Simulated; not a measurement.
# TaP, r2SCAN: a self-consistent calculation at fixed positions

Program: an electronic-structure code (development build), plane waves with its own PAW datasets. The cell is a known structure type with other elements put in, at an estimated volume. It was generated, and needn't be a real material.

## Input

Lengths are in Å, energies in eV and positions fractional. Keys for the starting density, mixing and convergence are left out.

```yaml
crystal:
  lattice:
    - [0.0, 2.509168, 2.509168]
    - [2.509168, 0.0, 2.509168]
    - [2.509168, 2.509168, 0.0]
  atoms:
    - { symbol: Ta, position: [0.0, 0.0, 0.0] }
    - { symbol: P, position: [0.5, 0.5, 0.5] }
kpoints:
  mp_grid: { grid: [6, 6, 6], shift: [0.0, 0.0, 0.0] }
magnetization:
  spin_polarized: false
scf:
  occupations: { method: fermi_dirac }
  lower_state_search: "off"
hamiltonian:
  pseudopotentials: { kind: paw }
  xc: r2scan
basis:
  ecutwfc: 500
```

## Result

- Free energy: -10704.4229 eV per cell, -5352.2115 eV per atom (its zero depends on the PAW datasets)
- Energy extrapolated to zero smearing: -10704.3940 eV per cell
- Valence electrons: 18
- k-points at the start of the run: 16
- Spin: not polarised

Electrons near each atom are the smooth valence density's integral over a sphere (radii in Å: Ta 1.40, P 1.39). The spheres may overlap, only waves up to 11 Å⁻¹ are summed, and the values aren't ionic charges.

| Atom | Electrons |
|---|---|
| Ta 1 | 11.36 |
| P 2 | 5.25 |

Long-wave Fourier components of the smooth valence density, as the integral over the cell of the density times exp(-iG·r), in electrons:

| h k l | d, Å | Re | Im |
|---|---|---|---|
| 0 0 1 | 2.897 | 4.59 | 0.00 |
| 0 1 0 | 2.897 | 4.59 | 0.00 |
| 1 0 0 | 2.897 | 4.59 | 0.00 |
| 1 1 1 | 2.897 | 4.59 | 0.00 |
| 0 1 1 | 2.509 | 6.25 | 0.00 |
| 1 0 1 | 2.509 | 6.25 | 0.00 |
| 1 1 0 | 2.509 | 6.25 | 0.00 |
| 0 1 -1 | 1.774 | 2.64 | 0.00 |
| 1 0 -1 | 1.774 | 2.64 | 0.00 |
| 1 1 2 | 1.774 | 2.64 | 0.00 |
| 1 2 1 | 1.774 | 2.64 | 0.00 |
| 1 -1 0 | 1.774 | 2.64 | 0.00 |
| 2 1 1 | 1.774 | 2.64 | 0.00 |
| 0 1 2 | 1.513 | 1.87 | 0.00 |

This state isn't known to be the ground state.
